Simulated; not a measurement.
# Y6Rh6, a composed functional: a self-consistent calculation at fixed positions

Program: an electronic-structure code (development build), plane waves with its own PAW datasets. The cell is a slab in vacuum. It was generated, and needn't be a real material.

## Input

Lengths are in Å, energies in eV and positions fractional. Keys for the starting density, mixing and convergence are left out.

```yaml
crystal:
  lattice:
    - [3.472545, 0.0, 0.0]
    - [-0.040447, 3.426119, 0.0]
    - [0.0, 0.0, 30.759516]
  atoms:
    - { symbol: "Y", position: [0.517643, 0.470843, 0.083942] }
    - { symbol: "Y", position: [0.541321, 0.535621, 0.208074] }
    - { symbol: "Y", position: [0.430447, 0.4992, 0.306944] }
    - { symbol: "Y", position: [0.577219, 0.503736, 0.42913] }
    - { symbol: "Y", position: [0.517151, 0.615132, 0.533738] }
    - { symbol: "Y", position: [0.531979, 0.588411, 0.660999] }
    - { symbol: Rh, position: [0.960597, 0.043253, 0.020139] }
    - { symbol: Rh, position: [0.995224, 0.982847, 0.147271] }
    - { symbol: Rh, position: [0.040013, 0.098344, 0.252324] }
    - { symbol: Rh, position: [0.087563, 0.947701, 0.374581] }
    - { symbol: Rh, position: [0.958354, 0.081299, 0.488085] }
    - { symbol: Rh, position: [0.020632, 0.087312, 0.591049] }
kpoints:
  mp_grid: { grid: [5, 5, 1], shift: [0.5, 0.5, 0.0] }
magnetization:
  spin_polarized: false
scf:
  occupations: { method: fermi_dirac }
  lower_state_search: "off"
hamiltonian:
  pseudopotentials: { kind: paw }
  xc: { exchange: b88, correlation: pbe }
basis:
  ecutwfc: 420
```

## Result

- Free energy: -61698.4910 eV per cell, -5141.5409 eV per atom (its zero depends on the PAW datasets)
- Energy extrapolated to zero smearing: -61698.2946 eV per cell
- Valence electrons: 168
- k-points at the start of the run: 13
- Spin: not polarised

Electrons near each atom are the smooth valence density's integral over a sphere (radii in Å: Y 1.40, Rh 1.40). The spheres may overlap, only waves up to 11 Å⁻¹ are summed, and the values aren't ionic charges.

| Atom | Electrons |
|---|---|
| Y 1 | 8.84 |
| Y 2 | 9.13 |
| Y 3 | 9.05 |
| Y 4 | 9.03 |
| Y 5 | 9.11 |
| Y 6 | 8.76 |
| Rh 7 | 15.86 |
| Rh 8 | 16.09 |
| Rh 9 | 16.48 |
| Rh 10 | 16.14 |
| Rh 11 | 16.38 |
| Rh 12 | 16.05 |

Long-wave Fourier components of the smooth valence density, as its integral over the cell times exp(-iG·r), in electrons:

| h k l | d, Å | Re | Im |
|---|---|---|---|
| 0 0 1 | 30.759 | -34.1 | -56.1 |
| 0 0 2 | 15.380 | 18.0 | -29.0 |
| 0 0 3 | 10.253 | -0.18 | 4.63 |
| 0 0 4 | 7.690 | 4.70 | -7.36 |
| 0 0 5 | 6.152 | 11.2 | -11.8 |
| 0 0 6 | 5.127 | 5.58 | -6.57 |
| 0 0 7 | 4.394 | 2.95 | 0.97 |
| 0 0 8 | 3.845 | 25.0 | -10.0 |
| 1 0 0 | 3.472 | 34.1 | -0.04 |
| 1 0 1 | 3.450 | -7.30 | -10.4 |
| 1 0 -1 | 3.450 | 5.04 | 18.0 |
| 0 1 0 | 3.426 | 31.3 | -9.56 |
| 0 0 9 | 3.418 | -8.19 | -31.3 |
| 0 1 1 | 3.405 | -3.89 | -12.3 |

This state isn't known to be the ground state.
